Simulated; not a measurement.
# Ag5S4TeCl2, a composed functional: a self-consistent calculation at fixed positions

Program: an electronic-structure code (development build), plane waves with its own PAW datasets. The cell is a known structure type with other elements put in, at an estimated volume. It was generated, and needn't be a real material.

## Input

Lengths are in Å, energies in eV and positions fractional. Keys for the starting density, mixing and convergence are left out.

```yaml
crystal:
  lattice:
    - [-7.602467, 0.0, 0.0]
    - [0.0, 0.0, 6.437573]
    - [0.0, 5.70696, 3.218786]
  atoms:
    - { symbol: Ag, position: [0.5, 0.4009, 0.0] }
    - { symbol: Ag, position: [0.7793, 0.686, 0.3776] }
    - { symbol: Ag, position: [0.2207, 0.0636, 0.6224] }
    - { symbol: Ag, position: [0.2207, 0.686, 0.3776] }
    - { symbol: Ag, position: [0.7793, 0.0636, 0.6224] }
    - { symbol: S, position: [0.0, 0.4087, 0.7022] }
    - { symbol: S, position: [0.0, 0.1109, 0.2978] }
    - { symbol: Te, position: [0.0, 0.4568, 0.0] }
    - { symbol: S, position: [0.2265, 0.6448, 0.0] }
    - { symbol: S, position: [0.7735, 0.6448, 0.0] }
    - { symbol: Cl, position: [0.5, 0.9399, 0.3446] }
    - { symbol: Cl, position: [0.5, 0.2845, 0.6554] }
kpoints:
  mp_grid: { grid: [3, 3, 3], shift: [0.0, 0.0, 0.0] }
magnetization:
  spin_polarized: false
scf:
  occupations: { method: tetrahedron }
  lower_state_search: "off"
hamiltonian:
  pseudopotentials: { kind: paw }
  xc: { exchange: slater, correlation: lyp }
basis:
  ecutwfc: 420
```

## Result

- Free energy: -49239.0532 eV per cell, -4103.2544 eV per atom (its zero depends on the PAW datasets)
- Valence electrons: 149
- k-points at the start of the run: 8
- Spin: not polarised

Electrons near each atom are the smooth valence density's integral over a sphere (radii in Å: Ag 1.40, S 1.32, Te 1.40, Cl 1.28). The spheres may overlap, only waves up to 11 Å⁻¹ are summed, and the values aren't ionic charges.

| Atom | Electrons |
|---|---|
| Ag 1 | 17.90 |
| Ag 2 | 17.90 |
| Ag 3 | 17.90 |
| Ag 4 | 17.90 |
| Ag 5 | 17.90 |
| S 6 | 5.51 |
| S 7 | 5.51 |
| Te 8 | 15.18 |
| S 9 | 5.55 |
| S 10 | 5.55 |
| Cl 11 | 6.10 |
| Cl 12 | 6.10 |

Long-wave Fourier components of the smooth valence density, as its integral over the cell times exp(-iG·r), in electrons:

| h k l | d, Å | Re | Im |
|---|---|---|---|
| 1 0 0 | 7.603 | 9.04 | 0.00 |
| 0 0 1 | 5.707 | -17.9 | 0.00 |
| 0 1 0 | 5.607 | -10.6 | 2.78 |
| 0 1 1 | 5.607 | -10.6 | 2.78 |
| 1 0 1 | 4.564 | -7.17 | 0.00 |
| 1 0 -1 | 4.564 | -7.17 | 0.00 |
| 1 1 0 | 4.513 | -0.62 | 8.12 |
| 1 1 1 | 4.513 | -0.62 | 8.12 |
| 1 -1 0 | 4.513 | -0.62 | -8.12 |
| 1 -1 -1 | 4.513 | -0.62 | -8.12 |
| 2 0 0 | 3.801 | -19.2 | 0.00 |
| 0 1 -1 | 3.275 | -64.0 | -29.9 |
| 0 1 2 | 3.275 | -64.0 | -29.9 |
| 0 2 1 | 3.219 | 6.68 | 58.1 |

This state isn't known to be the ground state.
